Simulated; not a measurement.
# Ca2Ni2Ge2H2, PBEsol: a self-consistent calculation at fixed positions

Program: an electronic-structure code (development build), plane waves with its own PAW datasets. The cell is strained, with displaced atoms. It was generated, and needn't be a real material.

## Input

Lengths are in Å, energies in eV and positions fractional. Keys for the starting density, mixing and convergence are left out.

```yaml
crystal:
  lattice:
    - [3.918422, 0.034431, 0.01138]
    - [0.034431, 4.005568, -0.046191]
    - [0.022079, -0.089618, 7.819417]
  atoms:
    - { symbol: Ca, position: [0.240381, 0.21957, 0.150251] }
    - { symbol: Ca, position: [0.77078, 0.731756, 0.835848] }
    - { symbol: Ni, position: [0.765001, 0.246226, 0.497533] }
    - { symbol: Ni, position: [0.217955, 0.773947, 0.519675] }
    - { symbol: Ge, position: [0.237751, 0.237925, 0.654545] }
    - { symbol: Ge, position: [0.739681, 0.726778, 0.323612] }
    - { symbol: H, position: [0.76817, 0.196459, 0.010423] }
    - { symbol: H, position: [0.243116, 0.796435, 0.019728] }
kpoints:
  mp_grid: { grid: [5, 5, 3], shift: [0.5, 0.0, 0.0] }
magnetization:
  spin_polarized: false
scf:
  occupations: { method: fermi_dirac, width: 0.1427 }
  lower_state_search: "off"
hamiltonian:
  pseudopotentials: { kind: paw }
  xc: pbesol
total_charge: -1
basis:
  ecutwfc: 420
```

## Result

- Free energy: -23729.4654 eV per cell, -2966.1832 eV per atom (its zero depends on the PAW datasets)
- Energy extrapolated to zero smearing: -23729.3541 eV per cell
- Valence electrons: 87
- k-points at the start of the run: 38
- Spin: not polarised

Electrons near each atom are the smooth valence density's integral over a sphere (radii in Å: Ca 1.40, Ni 1.38, Ge 1.40, H 0.66). The spheres may overlap, only waves up to 11 Å⁻¹ are summed, and the values aren't ionic charges.

| Atom | Electrons |
|---|---|
| Ca 1 | 8.64 |
| Ca 2 | 8.54 |
| Ni 3 | 17.93 |
| Ni 4 | 18.00 |
| Ge 5 | 13.52 |
| Ge 6 | 13.14 |
| H 7 | 0.65 |
| H 8 | 0.66 |

Long-wave Fourier components of the smooth valence density, as its integral over the cell times exp(-iG·r), in electrons:

| h k l | d, Å | Re | Im |
|---|---|---|---|
| 0 0 1 | 7.818 | -35.8 | 1.18 |
| 0 1 0 | 4.004 | 2.98 | -0.18 |
| 1 0 0 | 3.918 | 6.06 | 0.17 |
| 0 0 2 | 3.909 | 15.4 | -5.56 |
| 0 1 -1 | 3.598 | -7.01 | 0.52 |
| 0 1 1 | 3.531 | 4.15 | 1.78 |
| 1 0 1 | 3.511 | 5.87 | 2.43 |
| 1 0 -1 | 3.494 | -13.2 | -1.61 |
| 0 1 -2 | 2.830 | 25.2 | 0.23 |
| 1 1 0 | 2.825 | -1.03 | -4.93 |
| 1 -1 0 | 2.776 | 2.10 | -5.61 |
| 1 0 2 | 2.776 | -25.5 | -3.88 |
| 0 1 2 | 2.765 | -18.3 | -7.27 |
| 1 0 -2 | 2.759 | 32.5 | -0.94 |

This state isn't known to be the ground state.
